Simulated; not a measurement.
# Li2La2Ti2O8, PBEsol: a self-consistent calculation at fixed positions

Program: an electronic-structure code (development build), plane waves with its own PAW datasets. The cell is strained, with displaced atoms. It was generated, and needn't be a real material.

## Input

Lengths are in Å, energies in eV and positions fractional. Keys for the starting density, mixing and convergence are left out.

```yaml
crystal:
  lattice:
    - [3.783872, -0.022784, -0.017977]
    - [-0.022784, 3.843724, 0.006559]
    - [-0.057588, 0.02101, 12.455999]
  atoms:
    - { symbol: Li, position: [0.034276, 0.03372, 2.2e-05] }
    - { symbol: Li, position: [0.483282, 0.487872, 0.004494] }
    - { symbol: La, position: [0.993889, 0.517807, 0.378378] }
    - { symbol: La, position: [0.500399, 0.019682, 0.604256] }
    - { symbol: Ti, position: [0.978035, 0.52229, 0.781165], spin: 1.0 }
    - { symbol: Ti, position: [0.510147, 0.987192, 0.20436], spin: 1.0 }
    - { symbol: O, position: [0.037738, 0.995208, 0.762692] }
    - { symbol: O, position: [0.53322, 0.516162, 0.745971] }
    - { symbol: O, position: [0.498196, 0.524588, 0.239202] }
    - { symbol: O, position: [0.006923, 0.014719, 0.241413] }
    - { symbol: O, position: [0.972785, 0.517299, 0.574845] }
    - { symbol: O, position: [0.494438, 0.035936, 0.408746] }
    - { symbol: O, position: [0.005043, 0.487654, 0.925263] }
    - { symbol: O, position: [0.486732, 0.992797, 0.061805] }
kpoints:
  mp_grid: { grid: [5, 5, 2], shift: [0.0, 0.0, 0.0] }
magnetization:
  spin_polarized: true
scf:
  occupations: { method: fermi_dirac, width: 0.0234 }
hamiltonian:
  pseudopotentials: { kind: paw }
  xc: pbesol
basis:
  ecutwfc: 420
```

## Result

- Free energy: -22185.0576 eV per cell, -1584.6470 eV per atom (its zero depends on the PAW datasets)
- Energy extrapolated to zero smearing: -22185.0576 eV per cell
- Valence electrons: 100
- k-points at the start of the run: 26
- Spin: collinear, with every site's spin moment under 0.01 μB

Electrons near each atom are the smooth valence density's integral over a sphere (radii in Å: Li 1.40, La 1.40, Ti 1.40, O 0.95). The spheres may overlap, only waves up to 11 Å⁻¹ are summed, and the values aren't ionic charges.

| Atom | Electrons |
|---|---|
| Li 1 | 3.29 |
| Li 2 | 3.11 |
| La 3 | 8.19 |
| La 4 | 8.16 |
| Ti 5 | 12.47 |
| Ti 6 | 12.23 |
| O 7 | 5.70 |
| O 8 | 5.76 |
| O 9 | 5.73 |
| O 10 | 5.72 |
| O 11 | 5.58 |
| O 12 | 5.59 |
| O 13 | 5.69 |
| O 14 | 5.72 |

Long-wave Fourier components of the smooth valence density, as the integral over the cell of the density times exp(-iG·r), in electrons:

| h k l | d, Å | Re | Im |
|---|---|---|---|
| 0 0 1 | 12.456 | -2.66 | -0.72 |
| 0 0 2 | 6.228 | -20.1 | -0.99 |
| 0 0 3 | 4.152 | -0.61 | -0.35 |
| 0 1 0 | 3.844 | -0.02 | 1.44 |
| 1 0 0 | 3.784 | -0.15 | 0.96 |
| 0 1 1 | 3.676 | 0.69 | -17.7 |
| 0 1 -1 | 3.669 | 1.91 | 18.2 |
| 1 0 -1 | 3.630 | 0.94 | -19.7 |
| 1 0 1 | 3.611 | -1.49 | 16.2 |
| 0 1 2 | 3.276 | 1.98 | -17.3 |
| 0 1 -2 | 3.266 | 0.43 | 10.6 |
| 1 0 -2 | 3.247 | -1.85 | -17.8 |
| 1 0 2 | 3.220 | -0.76 | 14.5 |
| 0 0 4 | 3.114 | 16.3 | -0.33 |

This state isn't known to be the ground state.
